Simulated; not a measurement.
# Br7TaPb4, r2SCAN: a self-consistent calculation at fixed positions

Program: an electronic-structure code (development build), plane waves with its own PAW datasets. The cell is a crystal's, with a point defect. It was generated, and needn't be a real material.

## Input

Lengths are in Å, energies in eV and positions fractional. Keys for the starting density, mixing and convergence are left out.

```yaml
crystal:
  lattice:
    - [8.011199, 0.013205, 0.056051]
    - [0.015631, 9.472838, -0.003109]
    - [0.032911, -0.001542, 4.707638]
  atoms:
    - { symbol: Br, position: [0.863822, 0.074528, 0.245006] }
    - { symbol: Br, position: [0.13985, 0.920012, 0.730254] }
    - { symbol: Br, position: [0.358382, 0.424212, 0.255864] }
    - { symbol: Br, position: [0.643186, 0.577073, 0.746252] }
    - { symbol: Br, position: [0.483415, 0.836091, 0.239615] }
    - { symbol: Ta, position: [0.518467, 0.160025, 0.751156] }
    - { symbol: Br, position: [0.988489, 0.65712, 0.261251] }
    - { symbol: Br, position: [0.020956, 0.34043, 0.75027] }
    - { symbol: Pb, position: [0.275098, 0.091849, 0.245636] }
    - { symbol: Pb, position: [0.727601, 0.915242, 0.758291] }
    - { symbol: Pb, position: [0.774392, 0.412099, 0.245134] }
    - { symbol: Pb, position: [0.235319, 0.595313, 0.748618] }
kpoints:
  mp_grid: { grid: [3, 2, 4], shift: [0.5, 0.5, 0.5] }
magnetization:
  spin_polarized: false
scf:
  occupations: { method: cold, width: 0.0371 }
  lower_state_search: "off"
hamiltonian:
  pseudopotentials: { kind: paw }
  xc: r2scan
total_charge: -1
basis:
  ecutwfc: 500
```

## Result

- Free energy: -77173.7341 eV per cell, -6431.1445 eV per atom (its zero depends on the PAW datasets)
- Energy extrapolated to zero smearing: -77173.7321 eV per cell
- Valence electrons: 119
- k-points at the start of the run: 12
- Spin: not polarised

Electrons near each atom are the smooth valence density's integral over a sphere (radii in Å: Br 1.40, Ta 1.40, Pb 1.40). The spheres may overlap, only waves up to 11 Å⁻¹ are summed, and the values aren't ionic charges.

| Atom | Electrons |
|---|---|
| Br 1 | 6.11 |
| Br 2 | 6.13 |
| Br 3 | 6.13 |
| Br 4 | 6.13 |
| Br 5 | 6.11 |
| Ta 6 | 10.92 |
| Br 7 | 6.12 |
| Br 8 | 6.12 |
| Pb 9 | 11.99 |
| Pb 10 | 11.99 |
| Pb 11 | 11.83 |
| Pb 12 | 11.79 |

Long-wave Fourier components of the smooth valence density, as its integral over the cell times exp(-iG·r), in electrons:

| h k l | d, Å | Re | Im |
|---|---|---|---|
| 0 1 0 | 9.473 | 3.17 | -4.37 |
| 1 0 0 | 8.011 | -5.73 | 0.21 |
| 1 1 0 | 6.127 | -6.49 | 4.53 |
| 1 -1 0 | 6.107 | -8.13 | -3.58 |
| 0 2 0 | 4.736 | 18.7 | -5.04 |
| 0 0 1 | 4.707 | 0.36 | 4.61 |
| 0 1 -1 | 4.217 | 11.2 | -3.39 |
| 0 1 1 | 4.214 | -9.73 | 2.46 |
| 1 0 1 | 4.083 | -1.72 | -3.61 |
| 1 2 0 | 4.083 | -19.3 | 6.27 |
| 1 -2 0 | 4.071 | 22.9 | -3.21 |
| 1 0 -1 | 4.034 | 0.10 | 5.81 |
| 2 0 0 | 4.005 | -18.7 | -0.15 |
| 1 1 1 | 3.751 | -24.5 | -1.21 |

This state isn't known to be the ground state.
